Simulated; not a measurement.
# Pd10As2, PBEsol +U: a self-consistent calculation at fixed positions

Program: an electronic-structure code (development build), plane waves with its own PAW datasets. The cell matches entry 1541209 of the Crystallography Open Database, at 1.026 times its volume per atom.

## Input

Lengths are in Å, energies in eV and positions fractional. Keys for the starting density, mixing and convergence are left out.

```yaml
crystal:
  lattice:
    - [2.78358357, 3.902564, 0.0]
    - [2.78358357, -3.902564, 0.0]
    - [1.32791056, 0.0, -8.39360379]
  atoms:
    - { symbol: Pd, position: [0.769, 0.231, 0.5] }
    - { symbol: As, position: [0.751, 0.793, 0.715] }
    - { symbol: As, position: [0.207, 0.249, 0.285] }
    - { symbol: Pd, position: [0.251, 0.265, 0.993] }
    - { symbol: Pd, position: [0.735, 0.749, 0.007] }
    - { symbol: Pd, position: [0.133, 0.867, 0.5] }
    - { symbol: Pd, position: [0.784, 0.284, 0.824] }
    - { symbol: Pd, position: [0.716, 0.216, 0.176] }
    - { symbol: Pd, position: [0.271, 0.809, 0.826] }
    - { symbol: Pd, position: [0.191, 0.729, 0.174] }
    - { symbol: Pd, position: [0.315, 0.397, 0.647] }
    - { symbol: Pd, position: [0.603, 0.685, 0.353] }
kpoints:
  mp_grid: { grid: [4, 4, 2], shift: [0.0, 0.0, 0.0] }
magnetization:
  spin_polarized: false
scf:
  occupations: { method: cold, width: 0.0449 }
  lower_state_search: "off"
hamiltonian:
  pseudopotentials: { kind: paw }
  xc: pbesol
  hubbard:
    projectors: all-electron-ortho-atomic
    sites: [{ species: Pd, l: d, u_eff: 1.26 }]
basis:
  ecutwfc: 420
```

## Result

- Free energy: -78692.1225 eV per cell, -6557.6769 eV per atom (its zero depends on the PAW datasets)
- Energy extrapolated to zero smearing: -78692.1213 eV per cell
- Valence electrons: 210
- k-points at the start of the run: 14
- Spin: not polarised

Electrons near each atom are the smooth valence density's integral over a sphere (radii in Å: Pd 1.40, As 1.40). The spheres may overlap, only waves up to 11 Å⁻¹ are summed, and the values aren't ionic charges.

| Atom | Electrons |
|---|---|
| Pd 1 | 17.30 |
| As 2 | 14.40 |
| As 3 | 14.40 |
| Pd 4 | 17.40 |
| Pd 5 | 17.40 |
| Pd 6 | 17.44 |
| Pd 7 | 17.40 |
| Pd 8 | 17.40 |
| Pd 9 | 17.42 |
| Pd 10 | 17.42 |
| Pd 11 | 17.37 |
| Pd 12 | 17.37 |

Eigenvalues of the Hubbard occupation matrices (for one spin):

- Pd 1 4d: 0.91 0.93 0.95 0.96 0.97
- Pd 4 4d: 0.91 0.93 0.95 0.96 0.97
- Pd 5 4d: 0.91 0.93 0.95 0.96 0.97
- Pd 6 4d: 0.89 0.92 0.96 0.96 0.98
- Pd 7 4d: 0.92 0.93 0.95 0.95 0.97
- Pd 8 4d: 0.92 0.93 0.95 0.95 0.97
- Pd 9 4d: 0.91 0.93 0.95 0.97 0.97
- Pd 10 4d: 0.91 0.93 0.95 0.97 0.97
- Pd 11 4d: 0.90 0.94 0.96 0.97 0.97
- Pd 12 4d: 0.90 0.94 0.96 0.97 0.97

Long-wave Fourier components of the smooth valence density, as the integral over the cell of the density times exp(-iG·r), in electrons:

| h k l | d, Å | Re | Im |
|---|---|---|---|
| 0 0 1 | 8.394 | 4.18 | 0.00 |
| 1 0 0 | 4.495 | -0.75 | -0.10 |
| 0 1 0 | 4.495 | -0.75 | 0.10 |
| 0 0 2 | 4.197 | -5.83 | 0.00 |
| 0 1 1 | 4.192 | -5.02 | 0.42 |
| 1 0 1 | 4.192 | -5.02 | -0.42 |
| 1 -1 0 | 3.903 | 4.52 | 5.08 |
| 1 0 -1 | 3.768 | 1.84 | -1.77 |
| 0 1 -1 | 3.768 | 1.84 | 1.77 |
| 1 -1 1 | 3.539 | -1.72 | 0.34 |
| 1 -1 -1 | 3.539 | -1.72 | 0.34 |
| 1 0 2 | 3.284 | 1.78 | -1.21 |
| 0 1 2 | 3.284 | 1.78 | 1.21 |
| 0 1 -2 | 2.889 | 13.5 | -6.71 |

This state isn't known to be the ground state.
